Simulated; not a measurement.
# CaF6Pd, PBE: a self-consistent calculation at fixed positions

Program: an electronic-structure code (development build), plane waves with its own PAW datasets. The cell is strained, with displaced atoms. It was generated, and needn't be a real material.

## Input

Lengths are in Å, energies in eV and positions fractional. Keys for the starting density, mixing and convergence are left out.

```yaml
crystal:
  lattice:
    - [2.654025, 4.677059, -0.04476]
    - [-2.674324, 4.688778, -0.027114]
    - [-2.684093, 1.527945, 5.01661]
  atoms:
    - { symbol: Ca, position: [0.545348, 0.981857, 0.520201] }
    - { symbol: F, position: [0.250647, 0.832608, 0.800646] }
    - { symbol: F, position: [0.912949, 0.446102, 0.781514] }
    - { symbol: F, position: [0.659618, 0.114613, 0.772746] }
    - { symbol: F, position: [0.751497, 0.180012, 0.177228] }
    - { symbol: F, position: [0.085918, 0.544403, 0.226298] }
    - { symbol: F, position: [0.341431, 0.918876, 0.208517] }
    - { symbol: Pd, position: [0.000311, 0.020079, 0.99131] }
kpoints:
  mp_grid: { grid: [4, 5, 4], shift: [0.0, 0.0, 0.5] }
magnetization:
  spin_polarized: false
scf:
  occupations: { method: fermi_dirac }
  lower_state_search: "off"
hamiltonian:
  pseudopotentials: { kind: paw }
  xc: pbe
basis:
  ecutwfc: 420
```

## Result

- Free energy: -13641.1416 eV per cell, -1705.1427 eV per atom (its zero depends on the PAW datasets)
- Energy extrapolated to zero smearing: -13641.1415 eV per cell
- Valence electrons: 70
- k-points at the start of the run: 40
- Spin: not polarised

Electrons near each atom are the smooth valence density's integral over a sphere (radii in Å: Ca 1.40, F 0.96, Pd 1.40). The spheres may overlap, only waves up to 11 Å⁻¹ are summed, and the values aren't ionic charges.

| Atom | Electrons |
|---|---|
| Ca 1 | 8.47 |
| F 2 | 6.68 |
| F 3 | 6.74 |
| F 4 | 6.72 |
| F 5 | 6.72 |
| F 6 | 6.62 |
| F 7 | 6.69 |
| Pd 8 | 18.15 |

Long-wave Fourier components of the smooth valence density, as its integral over the cell times exp(-iG·r), in electrons:

| h k l | d, Å | Re | Im |
|---|---|---|---|
| 0 0 1 | 5.019 | 17.0 | 2.16 |
| 1 1 0 | 4.491 | 10.4 | -1.42 |
| 0 1 1 | 4.432 | 9.60 | -1.51 |
| 1 0 0 | 4.402 | 11.2 | 1.99 |
| 1 0 -1 | 3.963 | 25.4 | -1.24 |
| 0 1 0 | 3.953 | 23.8 | -2.52 |
| 1 1 1 | 3.949 | 24.8 | -2.04 |
| 1 1 -1 | 2.956 | 16.8 | -4.48 |
| 0 1 2 | 2.921 | 11.3 | -2.25 |
| 1 0 1 | 2.900 | 12.0 | -1.48 |
| 1 2 1 | 2.699 | -2.21 | -2.24 |
| 2 1 0 | 2.688 | -0.32 | -2.46 |
| 1 -1 -1 | 2.664 | 5.20 | -0.27 |
| 1 0 -2 | 2.539 | -0.14 | -1.28 |

This state isn't known to be the ground state.
